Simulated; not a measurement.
# Si2Mo2PrC, PBE: a self-consistent calculation at fixed positions

Program: an electronic-structure code (development build), plane waves with its own PAW datasets. The cell is a slab in vacuum. It was generated, and needn't be a real material.

## Input

Lengths are in Å, energies in eV and positions fractional. Keys for the starting density, mixing and convergence are left out.

```yaml
crystal:
  lattice:
    - [4.156222, 0.0, 0.0]
    - [-0.131579, -5.212292, 0.0]
    - [0.0, 0.0, 19.19065312]
  atoms:
    - { symbol: Si, position: [0.484014, 0.780409, 0.5482501] }
    - { symbol: Si, position: [0.468861, 0.258321, 0.55505016] }
    - { symbol: Mo, position: [0.490994, 0.009772, 0.44844464] }
    - { symbol: Mo, position: [0.015192, 0.996717, 0.55707604] }
    - { symbol: Pr, position: [0.930591, 0.487385, 0.44292396] }
    - { symbol: C, position: [0.972162, 0.994022, 0.44672135] }
kpoints:
  mp_grid: { grid: [4, 4, 1], shift: [0.5, 0.5, 0.0] }
magnetization:
  spin_polarized: true
scf:
  occupations: { method: fermi_dirac }
hamiltonian:
  pseudopotentials: { kind: paw }
  xc: pbe
efield:
  axis: 3
  dipole_correction: true
  amplitude: -0.21
basis:
  ecutwfc: 420
```

## Result

- Free energy: -18365.4272 eV per cell, -3060.9045 eV per atom (its zero depends on the PAW datasets)
- Energy extrapolated to zero smearing: -18365.2745 eV per cell
- Valence electrons: 53
- k-points at the start of the run: 8
- Spin: collinear
- Total spin moment of the cell: about 2.4 μB

Electrons near each atom are the smooth valence density's integral over a sphere (radii in Å: Si 1.40, Mo 1.40, Pr 1.40, C 1.06). The spheres may overlap, only waves up to 11 Å⁻¹ are summed, and the values aren't ionic charges. The spin moments are the program's own, from other spheres that don't overlap.

| Atom | Electrons | Spin moment, μB |
|---|---|---|
| Si 1 | 3.97 | -0.01 |
| Si 2 | 3.66 | -0.01 |
| Mo 3 | 13.14 | 0.01 |
| Mo 4 | 13.03 | 0.07 |
| Pr 5 | 10.47 | 1.99 |
| C 6 | 3.88 | -0.02 |

Long-wave Fourier components of the smooth valence density, as its integral over the cell times exp(-iG·r), in electrons:

| h k l | d, Å | Re | Im |
|---|---|---|---|
| 0 0 1 | 19.191 | -48.9 | -2.74 |
| 0 0 2 | 9.595 | 38.0 | 5.04 |
| 0 0 3 | 6.397 | -23.2 | -6.59 |
| 0 1 0 | 5.212 | 16.9 | -1.14 |
| 0 1 1 | 5.030 | -16.2 | 3.45 |
| 0 1 -1 | 5.030 | -15.4 | -1.42 |
| 0 0 4 | 4.798 | 8.06 | 7.21 |
| 0 1 2 | 4.580 | 13.5 | -4.95 |
| 0 1 -2 | 4.580 | 12.0 | 3.56 |
| 1 0 0 | 4.155 | 6.12 | 1.74 |
| 1 0 1 | 4.061 | -3.87 | 0.17 |
| 1 0 -1 | 4.061 | -7.29 | -3.38 |
| 0 1 3 | 4.041 | -9.38 | 5.34 |
| 0 1 -3 | 4.041 | -7.43 | -4.76 |

This state isn't known to be the ground state. An open f shell has many self-consistent states, and a run often ends in a higher one.
